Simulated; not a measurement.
# Ir4SiGa3, PBEsol: a self-consistent calculation at fixed positions

Program: an electronic-structure code (development build), plane waves with its own PAW datasets. The cell is a crystal's, with a point defect. It was generated, and needn't be a real material.

## Input

Lengths are in Å, energies in eV and positions fractional. Keys for the starting density, mixing and convergence are left out.

```yaml
crystal:
  lattice:
    - [2.790439, 0.135406, -2.865586]
    - [0.118009, 5.929566, -0.152803]
    - [2.86107, -0.017397, 2.936217]
  atoms:
    - { symbol: Ir, position: [0.899744, 0.246991, 0.519626], spin: 1, spin_axis: [0.63671, -0.65686, 0.40389] }
    - { symbol: Ir, position: [0.965349, 0.757714, 0.440553], spin: 1, spin_axis: [0.27098, 0.02616, -0.96223] }
    - { symbol: Ir, position: [0.389355, 0.251089, 0.08529], spin: 1, spin_axis: [0.01584, -0.76581, 0.64287] }
    - { symbol: Ir, position: [0.556244, 0.76051, 0.964256], spin: 1, spin_axis: [-0.25211, -0.75525, -0.60501] }
    - { symbol: Si, position: [0.998889, 0.963226, 0.99611] }
    - { symbol: Ga, position: [0.013756, 0.569407, 0.00049] }
    - { symbol: Ga, position: [0.509077, 0.96102, 0.512665] }
    - { symbol: Ga, position: [0.463051, 0.493971, 0.449927] }
kpoints:
  mp_grid: { grid: [5, 3, 5], shift: [0.5, 0.5, 0.5] }
magnetization:
  noncollinear: true
  spin_orbit: false
scf:
  occupations: { method: fermi_dirac, width: 0.0243 }
hamiltonian:
  pseudopotentials: { kind: paw }
  xc: pbesol
basis:
  ecutwfc: 420
```

## Result

- Free energy: -59041.2596 eV per cell, -7380.1575 eV per atom (its zero depends on the PAW datasets)
- Energy extrapolated to zero smearing: -59041.2577 eV per cell
- Valence electrons: 111
- k-points at the start of the run: 75
- Spin: spinor wavefunctions, with every site's spin moment under 0.01 μB

Electrons near each atom are the smooth valence density's integral over a sphere (radii in Å: Ir 1.40, Si 1.40, Ga 1.40). The spheres may overlap, only waves up to 11 Å⁻¹ are summed, and the values aren't ionic charges.

| Atom | Electrons |
|---|---|
| Ir 1 | 16.36 |
| Ir 2 | 17.20 |
| Ir 3 | 16.58 |
| Ir 4 | 17.15 |
| Si 5 | 4.71 |
| Ga 6 | 13.97 |
| Ga 7 | 13.60 |
| Ga 8 | 13.55 |

Long-wave Fourier components of the smooth valence density, as its integral over the cell times exp(-iG·r), in electrons:

| h k l | d, Å | Re | Im |
|---|---|---|---|
| 0 1 0 | 5.920 | -6.22 | 7.82 |
| 0 0 1 | 4.098 | -9.03 | -9.16 |
| 1 0 0 | 3.992 | -7.18 | 3.77 |
| 1 1 0 | 3.416 | -14.0 | 6.56 |
| 0 1 -1 | 3.381 | -4.58 | 0.57 |
| 0 1 1 | 3.358 | -10.6 | 8.21 |
| 1 -1 0 | 3.213 | -0.68 | 1.61 |
| 0 2 0 | 2.960 | -15.7 | 0.62 |
| 1 0 -1 | 2.897 | -0.07 | -10.2 |
| 1 0 1 | 2.823 | -8.78 | -7.57 |
| 1 1 -1 | 2.658 | -28.6 | 0.54 |
| 1 1 1 | 2.591 | -8.02 | 0.65 |
| 1 -1 -1 | 2.550 | 11.3 | 2.93 |
| 1 -1 1 | 2.508 | -5.92 | -10.4 |

This state isn't known to be the ground state.
